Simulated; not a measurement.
# Ca2C2O6, revPBE: a self-consistent calculation at fixed positions

Program: an electronic-structure code (development build), plane waves with its own PAW datasets. The cell matches entry 9014524 of the Crystallography Open Database, at 1.044 times its volume per atom.

## Input

Lengths are in Å, energies in eV and positions fractional. Keys for the starting density, mixing and convergence are left out.

```yaml
crystal:
  lattice:
    - [2.52441358, 1.45747017, 5.87595989]
    - [-2.52441358, 1.45747017, 5.87595989]
    - [0.0, -2.91494035, 5.87595989]
  atoms:
    - { symbol: Ca, position: [0.0, 0.0, 0.0] }
    - { symbol: Ca, position: [0.5, 0.5, 0.5] }
    - { symbol: C, position: [0.25, 0.25, 0.25] }
    - { symbol: C, position: [0.75, 0.75, 0.75] }
    - { symbol: O, position: [0.5009, 0.9991, 0.25] }
    - { symbol: O, position: [0.25, 0.5009, 0.9991] }
    - { symbol: O, position: [0.9991, 0.25, 0.5009] }
    - { symbol: O, position: [0.4991, 0.0009, 0.75] }
    - { symbol: O, position: [0.75, 0.4991, 0.0009] }
    - { symbol: O, position: [0.0009, 0.75, 0.4991] }
kpoints:
  mp_grid: { grid: [4, 4, 4], shift: [0.5, 0.5, 0.5] }
magnetization:
  spin_polarized: false
scf:
  occupations: { method: fermi_dirac }
  lower_state_search: "off"
hamiltonian:
  pseudopotentials: { kind: paw }
  xc: revpbe
basis:
  ecutwfc: 420
```

## Result

- Free energy: -7563.7287 eV per cell, -756.3729 eV per atom (its zero depends on the PAW datasets)
- Energy extrapolated to zero smearing: -7563.7287 eV per cell
- Valence electrons: 64
- k-points at the start of the run: 10
- Spin: not polarised

Electrons near each atom are the smooth valence density's integral over a sphere (radii in Å: Ca 1.40, C 1.06, O 0.95). The spheres may overlap, only waves up to 11 Å⁻¹ are summed, and the values aren't ionic charges.

| Atom | Electrons |
|---|---|
| Ca 1 | 8.43 |
| Ca 2 | 8.43 |
| C 3 | 6.22 |
| C 4 | 6.22 |
| O 5 | 6.02 |
| O 6 | 6.02 |
| O 7 | 6.02 |
| O 8 | 6.02 |
| O 9 | 6.02 |
| O 10 | 6.02 |

Long-wave Fourier components of the smooth valence density, as its integral over the cell times exp(-iG·r), in electrons:

| h k l | d, Å | Re | Im |
|---|---|---|---|
| 0 1 1 | 3.917 | -1.69 | 0.00 |
| 1 1 0 | 3.917 | -1.69 | 0.00 |
| 1 0 1 | 3.917 | -1.69 | 0.00 |
| 1 2 1 | 3.104 | 24.8 | 0.00 |
| 1 1 2 | 3.104 | 24.8 | 0.00 |
| 2 1 1 | 3.104 | 24.8 | 0.00 |
| 2 2 2 | 2.938 | -19.8 | 0.00 |
| 0 1 -1 | 2.524 | 4.71 | 0.00 |
| 1 0 -1 | 2.524 | 4.71 | 0.00 |
| 1 -1 0 | 2.524 | 4.71 | 0.00 |
| 0 1 2 | 2.319 | -14.7 | 0.00 |
| 0 2 1 | 2.319 | 14.7 | 0.00 |
| 1 0 2 | 2.319 | 14.7 | 0.00 |
| 1 2 0 | 2.319 | -14.7 | 0.00 |

This state isn't known to be the ground state.
